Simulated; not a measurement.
# O6H6Y2, PBEsol: a self-consistent calculation at fixed positions

Program: an electronic-structure code (development build), plane waves with its own PAW datasets. The cell is a slab in vacuum. It was generated, and needn't be a real material.

## Input

Lengths are in Å, energies in eV and positions fractional. Keys for the starting density, mixing and convergence are left out.

```yaml
crystal:
  lattice:
    - [3.532007, 0.0, 0.0]
    - [0.122563, -6.358542, 0.0]
    - [0.0, 0.0, 21.44273501]
  atoms:
    - { symbol: O, position: [0.265566, 0.126641, 0.47235751] }
    - { symbol: O, position: [0.765561, 0.363994, 0.39640466] }
    - { symbol: O, position: [0.250141, 0.763386, 0.54773707] }
    - { symbol: O, position: [0.742305, 0.392458, 0.52958114] }
    - { symbol: O, position: [0.259166, 0.168883, 0.60359534] }
    - { symbol: O, position: [0.749843, 0.757215, 0.45234762] }
    - { symbol: H, position: [0.243252, 0.01047, 0.4434567] }
    - { symbol: H, position: [0.744884, 0.211387, 0.40586651] }
    - { symbol: H, position: [0.252932, 0.690552, 0.5894602] }
    - { symbol: H, position: [0.7587, 0.505161, 0.56261881] }
    - { symbol: H, position: [0.267391, 0.320856, 0.59701165] }
    - { symbol: H, position: [0.717653, 0.809034, 0.41113739] }
    - { symbol: "Y", position: [0.269516, 0.501286, 0.4598779] }
    - { symbol: "Y", position: [0.746186, 0.016382, 0.5426003] }
kpoints:
  mp_grid: { grid: [5, 3, 1], shift: [0.5, 0.0, 0.0] }
magnetization:
  spin_polarized: false
scf:
  occupations: { method: fermi_dirac, width: 0.0436 }
  lower_state_search: "off"
hamiltonian:
  pseudopotentials: { kind: paw }
  xc: pbesol
efield:
  axis: 3
  dipole_correction: true
basis:
  ecutwfc: 420
```

## Result

- Free energy: -11060.0322 eV per cell, -790.0023 eV per atom (its zero depends on the PAW datasets)
- Energy extrapolated to zero smearing: -11060.0322 eV per cell
- Valence electrons: 64
- k-points at the start of the run: 8
- Spin: not polarised

Electrons near each atom are the smooth valence density's integral over a sphere (radii in Å: O 0.95, H 0.66, Y 1.40). The spheres may overlap, only waves up to 11 Å⁻¹ are summed, and the values aren't ionic charges.

| Atom | Electrons |
|---|---|
| O 1 | 5.85 |
| O 2 | 5.78 |
| O 3 | 5.80 |
| O 4 | 5.81 |
| O 5 | 5.79 |
| O 6 | 5.86 |
| H 7 | 1.05 |
| H 8 | 0.99 |
| H 9 | 0.96 |
| H 10 | 0.95 |
| H 11 | 1.03 |
| H 12 | 1.11 |
| Y 13 | 8.85 |
| Y 14 | 8.84 |

Long-wave Fourier components of the smooth valence density, as its integral over the cell times exp(-iG·r), in electrons:

| h k l | d, Å | Re | Im |
|---|---|---|---|
| 0 0 1 | 21.443 | -58.6 | 0.28 |
| 0 0 2 | 10.721 | 44.4 | -0.47 |
| 0 0 3 | 7.148 | -26.2 | 0.52 |
| 0 1 0 | 6.359 | -0.92 | -6.92 |
| 0 1 1 | 6.096 | 1.31 | 11.1 |
| 0 1 -1 | 6.096 | 0.12 | -0.84 |
| 0 1 2 | 5.469 | -1.18 | -10.6 |
| 0 1 -2 | 5.469 | 0.75 | 9.06 |
| 0 0 4 | 5.361 | 9.44 | -0.43 |
| 0 1 3 | 4.751 | 0.66 | 6.69 |
| 0 1 -3 | 4.751 | -1.32 | -14.2 |
| 0 0 5 | 4.288 | 2.08 | 0.24 |
| 0 1 4 | 4.098 | -0.08 | -2.14 |
| 0 1 -4 | 4.098 | 1.35 | 14.2 |

This state isn't known to be the ground state.
